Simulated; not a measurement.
# NaF3Co, a composed functional: a self-consistent calculation at fixed positions

Program: an electronic-structure code (development build), plane waves with its own PAW datasets. The cell is a known structure type with other elements put in, at an estimated volume. It was generated, and needn't be a real material.

## Input

Lengths are in Å, energies in eV and positions fractional. Keys for the starting density, mixing and convergence are left out.

```yaml
crystal:
  lattice:
    - [3.772569, 0.0, 0.0]
    - [0.0, 3.772569, 0.0]
    - [0.0, 0.0, 3.772569]
  atoms:
    - { symbol: Na, position: [0.0, 0.0, 0.0] }
    - { symbol: F, position: [0.0, 0.5, 0.5] }
    - { symbol: F, position: [0.5, 0.0, 0.5] }
    - { symbol: F, position: [0.5, 0.5, 0.0] }
    - { symbol: Co, position: [0.5, 0.5, 0.5], spin: 3.0 }
kpoints:
  mp_grid: { grid: [5, 5, 5], shift: [0, 0, 0] }
magnetization:
  spin_polarized: true
scf:
  occupations: { method: gaussian, width: 0.0186 }
hamiltonian:
  pseudopotentials: { kind: paw }
  xc:
    exchange: pbe
    correlation: pbe
    exx: { coeff: 0.17, omega: 0.126 }
basis:
  ecutwfc: 420
```

## Result

- Free energy: -9038.7084 eV per cell, -1807.7417 eV per atom (its zero depends on the PAW datasets)
- Energy extrapolated to zero smearing: -9038.7084 eV per cell
- Valence electrons: 47
- k-points at the start of the run: 10
- Spin: collinear
- Total spin moment of the cell: about 3.0 μB

Electrons near each atom are the smooth valence density's integral over a sphere (radii in Å: Na 1.40, F 0.96, Co 1.39). The spheres may overlap, only waves up to 11 Å⁻¹ are summed, and the values aren't ionic charges. The spin moments are the program's own, from other spheres that don't overlap.

| Atom | Electrons | Spin moment, μB |
|---|---|---|
| Na 1 | 8.18 | 0.00 |
| F 2 | 6.82 | 0.08 |
| F 3 | 6.82 | 0.08 |
| F 4 | 6.82 | 0.08 |
| Co 5 | 17.73 | 2.55 |

Long-wave Fourier components of the smooth valence density, as the integral over the cell of the density times exp(-iG·r), in electrons:

| h k l | d, Å | Re | Im |
|---|---|---|---|
| 0 0 1 | 3.773 | -12.6 | 0.00 |
| 0 1 0 | 3.773 | -12.6 | 0.00 |
| 1 0 0 | 3.773 | -12.6 | 0.00 |
| 0 1 1 | 2.668 | 12.9 | 0.00 |
| 0 1 -1 | 2.668 | 12.9 | 0.00 |
| 1 0 1 | 2.668 | 12.9 | 0.00 |
| 1 0 -1 | 2.668 | 12.9 | 0.00 |
| 1 1 0 | 2.668 | 12.9 | 0.00 |
| 1 -1 0 | 2.668 | 12.9 | 0.00 |
| 1 1 1 | 2.178 | 8.51 | 0.00 |
| 1 1 -1 | 2.178 | 8.51 | 0.00 |
| 1 -1 1 | 2.178 | 8.51 | 0.00 |
| 1 -1 -1 | 2.178 | 8.44 | 0.00 |
| 0 0 2 | 1.886 | 25.5 | 0.00 |

This state isn't known to be the ground state. A hybrid can settle in a wrong state on a partly filled d or f shell, so these values are doubtful.
